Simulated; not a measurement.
# Te4Na8, r2SCAN: a self-consistent calculation at fixed positions

Program: an electronic-structure code (development build), plane waves with its own PAW datasets. The cell is a known structure type with other elements put in, at an estimated volume, with no exact symmetry. It was generated, and needn't be a real material.

## Input

Lengths are in Å, energies in eV and positions fractional. Keys for the starting density, mixing and convergence are left out.

```yaml
crystal:
  lattice:
    - [7.0033033, 0.04077997, 0.00910017]
    - [0.02505075, 4.26040775, 0.01230952]
    - [0.01088815, 0.02397596, 8.31779814]
  atoms:
    - { symbol: Te, position: [0.235969, 0.235592, 0.897037] }
    - { symbol: Te, position: [0.251857, 0.7875, 0.389751] }
    - { symbol: Te, position: [0.760011, 0.257445, 0.601691] }
    - { symbol: Te, position: [0.745291, 0.713305, 0.111814] }
    - { symbol: Na, position: [0.145185, 0.250964, 0.576758] }
    - { symbol: Na, position: [0.369584, 0.762863, 0.079262] }
    - { symbol: Na, position: [0.640106, 0.246563, 0.922438] }
    - { symbol: Na, position: [0.843431, 0.733628, 0.433024] }
    - { symbol: Na, position: [0.016963, 0.253796, 0.186924] }
    - { symbol: Na, position: [0.478635, 0.742756, 0.678299] }
    - { symbol: Na, position: [0.516969, 0.210491, 0.317692] }
    - { symbol: Na, position: [0.981724, 0.734618, 0.814363] }
kpoints:
  mp_grid: { grid: [3, 4, 2], shift: [0.5, 0.5, 0.0] }
magnetization:
  spin_polarized: false
scf:
  occupations: { method: fermi_dirac, width: 0.0452 }
  lower_state_search: "off"
hamiltonian:
  pseudopotentials: { kind: paw }
  xc: r2scan
basis:
  ecutwfc: 500
```

## Result

- Free energy: -39896.8833 eV per cell, -3324.7403 eV per atom (its zero depends on the PAW datasets)
- Energy extrapolated to zero smearing: -39896.8833 eV per cell
- Valence electrons: 136
- k-points at the start of the run: 12
- Spin: not polarised

Electrons near each atom are the smooth valence density's integral over a sphere (radii in Å: Te 1.40, Na 1.40). The spheres may overlap, only waves up to 11 Å⁻¹ are summed, and the values aren't ionic charges.

| Atom | Electrons |
|---|---|
| Te 1 | 14.42 |
| Te 2 | 14.43 |
| Te 3 | 14.45 |
| Te 4 | 14.43 |
| Na 5 | 8.64 |
| Na 6 | 8.65 |
| Na 7 | 8.58 |
| Na 8 | 8.67 |
| Na 9 | 8.41 |
| Na 10 | 8.38 |
| Na 11 | 8.45 |
| Na 12 | 8.41 |

Long-wave Fourier components of the smooth valence density, as its integral over the cell times exp(-iG·r), in electrons:

| h k l | d, Å | Re | Im |
|---|---|---|---|
| 0 0 1 | 8.318 | -1.05 | -1.02 |
| 1 0 0 | 7.003 | 0.34 | 0.53 |
| 1 0 1 | 5.364 | -4.35 | 1.47 |
| 1 0 -1 | 5.350 | -4.87 | -3.20 |
| 0 1 0 | 4.260 | 1.15 | -0.47 |
| 0 0 2 | 4.159 | 8.57 | -0.81 |
| 0 1 1 | 3.801 | 12.5 | -2.43 |
| 0 1 -1 | 3.783 | -17.1 | 1.64 |
| 1 1 0 | 3.659 | -3.79 | -10.5 |
| 1 -1 0 | 3.621 | -2.41 | -4.27 |
| 1 0 2 | 3.580 | 21.7 | 1.45 |
| 1 0 -2 | 3.572 | -22.6 | 0.58 |
| 2 0 0 | 3.502 | -21.7 | -0.65 |
| 1 1 1 | 3.357 | -16.8 | 1.53 |

This state isn't known to be the ground state.
